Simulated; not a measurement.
# Al4Li4O8, a composed functional: a self-consistent calculation at fixed positions

Program: an electronic-structure code (development build), plane waves with its own PAW datasets. The cell is a known structure type with other elements put in, at an estimated volume, with no exact symmetry. It was generated, and needn't be a real material.

## Input

Lengths are in Å, energies in eV and positions fractional. Keys for the starting density, mixing and convergence are left out.

```yaml
crystal:
  lattice:
    - [5.25745604, 0.00363926, -0.00688044]
    - [0.00363926, 5.23254298, 0.00479711]
    - [-0.00837777, 0.0058408, 6.35082276]
  atoms:
    - { symbol: Al, position: [0.169234, 0.184584, 0.027368] }
    - { symbol: Al, position: [0.330333, 0.675892, 0.239012] }
    - { symbol: Al, position: [0.835088, 0.82706, 0.501044] }
    - { symbol: Al, position: [0.682093, 0.314731, 0.760743] }
    - { symbol: Li, position: [0.840264, 0.803487, 0.005848] }
    - { symbol: Li, position: [0.702164, 0.328789, 0.244302] }
    - { symbol: Li, position: [0.191365, 0.189369, 0.515673] }
    - { symbol: Li, position: [0.309014, 0.692848, 0.737814] }
    - { symbol: O, position: [0.21349, 0.831984, 0.025774] }
    - { symbol: O, position: [0.672938, 0.709944, 0.278925] }
    - { symbol: O, position: [0.794247, 0.166404, 0.526673] }
    - { symbol: O, position: [0.324186, 0.299657, 0.785549] }
    - { symbol: O, position: [0.714638, 0.654324, 0.719604] }
    - { symbol: O, position: [0.161899, 0.792485, 0.489198] }
    - { symbol: O, position: [0.281309, 0.365262, 0.228513] }
    - { symbol: O, position: [0.846395, 0.202161, 0.971234] }
kpoints:
  mp_grid: { grid: [4, 4, 3], shift: [0.0, 0.5, 0.0] }
magnetization:
  spin_polarized: false
scf:
  occupations: { method: gaussian, width: 0.1376 }
  lower_state_search: "off"
hamiltonian:
  pseudopotentials: { kind: paw }
  xc: { exchange: b88, correlation: pbe }
basis:
  ecutwfc: 420
```

## Result

- Free energy: -7551.7495 eV per cell, -471.9843 eV per atom (its zero depends on the PAW datasets)
- Energy extrapolated to zero smearing: -7551.7495 eV per cell
- Valence electrons: 72
- k-points at the start of the run: 24
- Spin: not polarised

Electrons near each atom are the smooth valence density's integral over a sphere (radii in Å: Al 1.40, Li 1.40, O 0.95). The spheres may overlap, only waves up to 11 Å⁻¹ are summed, and the values aren't ionic charges.

| Atom | Electrons |
|---|---|
| Al 1 | 4.29 |
| Al 2 | 4.55 |
| Al 3 | 4.44 |
| Al 4 | 4.17 |
| Li 5 | 3.34 |
| Li 6 | 3.24 |
| Li 7 | 3.29 |
| Li 8 | 3.51 |
| O 9 | 5.85 |
| O 10 | 5.83 |
| O 11 | 5.83 |
| O 12 | 5.78 |
| O 13 | 5.82 |
| O 14 | 5.83 |
| O 15 | 5.93 |
| O 16 | 5.90 |

Long-wave Fourier components of the smooth valence density, as the integral over the cell of the density times exp(-iG·r), in electrons:

| h k l | d, Å | Re | Im |
|---|---|---|---|
| 0 0 1 | 6.351 | -0.08 | 0.51 |
| 1 0 0 | 5.257 | 2.24 | -0.43 |
| 0 1 0 | 5.232 | -1.60 | 0.75 |
| 1 0 -1 | 4.055 | 1.68 | -2.96 |
| 1 0 1 | 4.045 | -1.18 | -2.41 |
| 0 1 1 | 4.042 | 2.49 | -1.71 |
| 0 1 -1 | 4.035 | -2.72 | -3.23 |
| 1 1 0 | 3.711 | 7.72 | 0.03 |
| 1 -1 0 | 3.706 | 7.04 | 1.11 |
| 1 -1 -1 | 3.205 | -2.08 | 0.56 |
| 1 1 -1 | 3.205 | -0.38 | -1.19 |
| 1 1 1 | 3.204 | 0.64 | -0.45 |
| 1 -1 1 | 3.197 | 2.15 | 0.37 |
| 0 0 2 | 3.175 | 0.42 | -1.21 |

This state isn't known to be the ground state.
